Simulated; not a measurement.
# S4SbCu3, r2SCAN +U: a self-consistent calculation at fixed positions

Program: an electronic-structure code (development build), plane waves with its own PAW datasets. The cell matches entry 8104122 of the Crystallography Open Database, at 0.965 times its volume per atom.

## Input

Lengths are in Å, energies in eV and positions fractional. Keys for the starting density, mixing and convergence are left out.

```yaml
crystal:
  lattice:
    - [-2.66382141, 2.66382141, 5.31830406]
    - [2.66382141, -2.66382141, 5.31830406]
    - [2.66382141, 2.66382141, -5.31830406]
  atoms:
    - { symbol: S, position: [0.61685, 0.61685, 0.49154] }
    - { symbol: S, position: [0.38315, 0.87469, 0.0] }
    - { symbol: S, position: [0.12531, 0.12531, 0.50846] }
    - { symbol: S, position: [0.87469, 0.38315, 0.0] }
    - { symbol: Sb, position: [0.0, 0.0, 0.0] }
    - { symbol: Cu, position: [0.25, 0.75, 0.5] }
    - { symbol: Cu, position: [0.75, 0.25, 0.5] }
    - { symbol: Cu, position: [0.5, 0.5, 0.0] }
kpoints:
  mp_grid: { grid: [4, 4, 5], shift: [0.5, 0.5, 0.0] }
magnetization:
  spin_polarized: true
scf:
  occupations: { method: fermi_dirac, width: 0.093 }
hamiltonian:
  pseudopotentials: { kind: paw }
  xc: r2scan
  hubbard:
    projectors: all-electron-ortho-atomic
    sites: [{ species: Cu, l: d, u_eff: 2.51 }]
basis:
  ecutwfc: 500
```

## Result

- Free energy: -30017.7655 eV per cell, -3752.2207 eV per atom (its zero depends on the PAW datasets)
- Energy extrapolated to zero smearing: -30017.7641 eV per cell
- Valence electrons: 96
- k-points at the start of the run: 26
- Spin: collinear, with every site's spin moment under 0.01 μB

Electrons near each atom are the smooth valence density's integral over a sphere (radii in Å: S 1.32, Sb 1.40, Cu 1.40). The spheres may overlap, only waves up to 11 Å⁻¹ are summed, and the values aren't ionic charges.

| Atom | Electrons |
|---|---|
| S 1 | 5.50 |
| S 2 | 5.50 |
| S 3 | 5.50 |
| S 4 | 5.50 |
| Sb 5 | 13.34 |
| Cu 6 | 18.89 |
| Cu 7 | 18.89 |
| Cu 8 | 18.82 |

Long-wave Fourier components of the smooth valence density, as its integral over the cell times exp(-iG·r), in electrons:

| h k l | d, Å | Re | Im |
|---|---|---|---|
| 1 1 -1 | 5.318 | -6.04 | 0.00 |
| 0 1 0 | 4.763 | -5.65 | 0.00 |
| 0 1 -1 | 4.763 | -5.65 | 0.00 |
| 1 0 0 | 4.763 | -5.65 | 0.00 |
| 1 0 -1 | 4.763 | -5.65 | 0.00 |
| 0 0 1 | 3.767 | -5.76 | 0.00 |
| 1 -1 0 | 3.767 | -5.76 | 0.00 |
| 0 2 -1 | 3.074 | 53.3 | 10.9 |
| 1 1 0 | 3.074 | 53.3 | -10.9 |
| 1 1 -2 | 3.074 | 53.3 | -10.9 |
| 2 0 -1 | 3.074 | 53.3 | 10.9 |
| 1 2 -2 | 2.952 | -5.78 | 0.00 |
| 1 2 -1 | 2.952 | -5.78 | 0.00 |
| 2 1 -2 | 2.952 | -5.78 | 0.00 |

This state isn't known to be the ground state.
